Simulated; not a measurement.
# C2Cl2O4Pb2, r2SCAN: a self-consistent calculation at fixed positions

Program: an electronic-structure code (development build), plane waves with its own PAW datasets. The cell is strained, with displaced atoms. It was generated, and needn't be a real material.

## Input

Lengths are in Å, energies in eV and positions fractional. Keys for the starting density, mixing and convergence are left out.

```yaml
crystal:
  lattice:
    - [2.93676, 2.902007, 0.001626]
    - [2.939627, -2.904908, -0.000597]
    - [0.848127, -0.003972, -9.27241]
  atoms:
    - { symbol: C, position: [0.583252, 0.398069, 0.482393] }
    - { symbol: C, position: [0.364123, 0.657402, 0.492916] }
    - { symbol: Cl, position: [0.241662, 0.262839, 0.875757] }
    - { symbol: Cl, position: [0.728957, 0.730953, 0.108006] }
    - { symbol: O, position: [0.783126, 0.35118, 0.611611] }
    - { symbol: O, position: [0.639441, 0.191114, 0.407735] }
    - { symbol: O, position: [0.190017, 0.631708, 0.393957] }
    - { symbol: O, position: [0.318188, 0.743378, 0.6077] }
    - { symbol: Pb, position: [0.771708, 0.780618, 0.765712] }
    - { symbol: Pb, position: [0.250026, 0.219449, 0.226372] }
kpoints:
  mp_grid: { grid: [5, 5, 2], shift: [0.0, 0.0, 0.0] }
magnetization:
  spin_polarized: false
scf:
  occupations: { method: fermi_dirac }
  lower_state_search: "off"
hamiltonian:
  pseudopotentials: { kind: paw }
  xc: r2scan
basis:
  ecutwfc: 500
```

## Result

- Free energy: -28785.9412 eV per cell, -2878.5941 eV per atom (its zero depends on the PAW datasets)
- Energy extrapolated to zero smearing: -28785.9412 eV per cell
- Valence electrons: 74
- k-points at the start of the run: 26
- Spin: not polarised

Electrons near each atom are the smooth valence density's integral over a sphere (radii in Å: C 1.06, Cl 1.28, O 0.95, Pb 1.40). The spheres may overlap, only waves up to 11 Å⁻¹ are summed, and the values aren't ionic charges.

| Atom | Electrons |
|---|---|
| C 1 | 5.63 |
| C 2 | 6.54 |
| Cl 3 | 6.22 |
| Cl 4 | 6.20 |
| O 5 | 5.72 |
| O 6 | 6.16 |
| O 7 | 6.09 |
| O 8 | 6.18 |
| Pb 9 | 11.79 |
| Pb 10 | 11.77 |

Long-wave Fourier components of the smooth valence density, as its integral over the cell times exp(-iG·r), in electrons:

| h k l | d, Å | Re | Im |
|---|---|---|---|
| 0 0 1 | 9.273 | -12.9 | 0.74 |
| 0 0 2 | 4.636 | -7.44 | -0.39 |
| 0 1 0 | 4.124 | -6.00 | 0.63 |
| 1 0 0 | 4.120 | -5.68 | -1.23 |
| 0 1 1 | 3.862 | -5.46 | -1.17 |
| 1 0 1 | 3.857 | -7.16 | 2.79 |
| 0 1 -1 | 3.681 | 18.9 | -0.06 |
| 1 0 -1 | 3.679 | 18.3 | -1.34 |
| 0 1 2 | 3.185 | -1.38 | 1.46 |
| 1 0 2 | 3.182 | -0.62 | 0.51 |
| 0 0 3 | 3.091 | -6.92 | -2.59 |
| 1 0 -2 | 2.987 | -9.63 | 0.08 |
| 0 1 -2 | 2.987 | -11.0 | -0.30 |
| 1 1 0 | 2.926 | -5.50 | 3.02 |

This state isn't known to be the ground state.
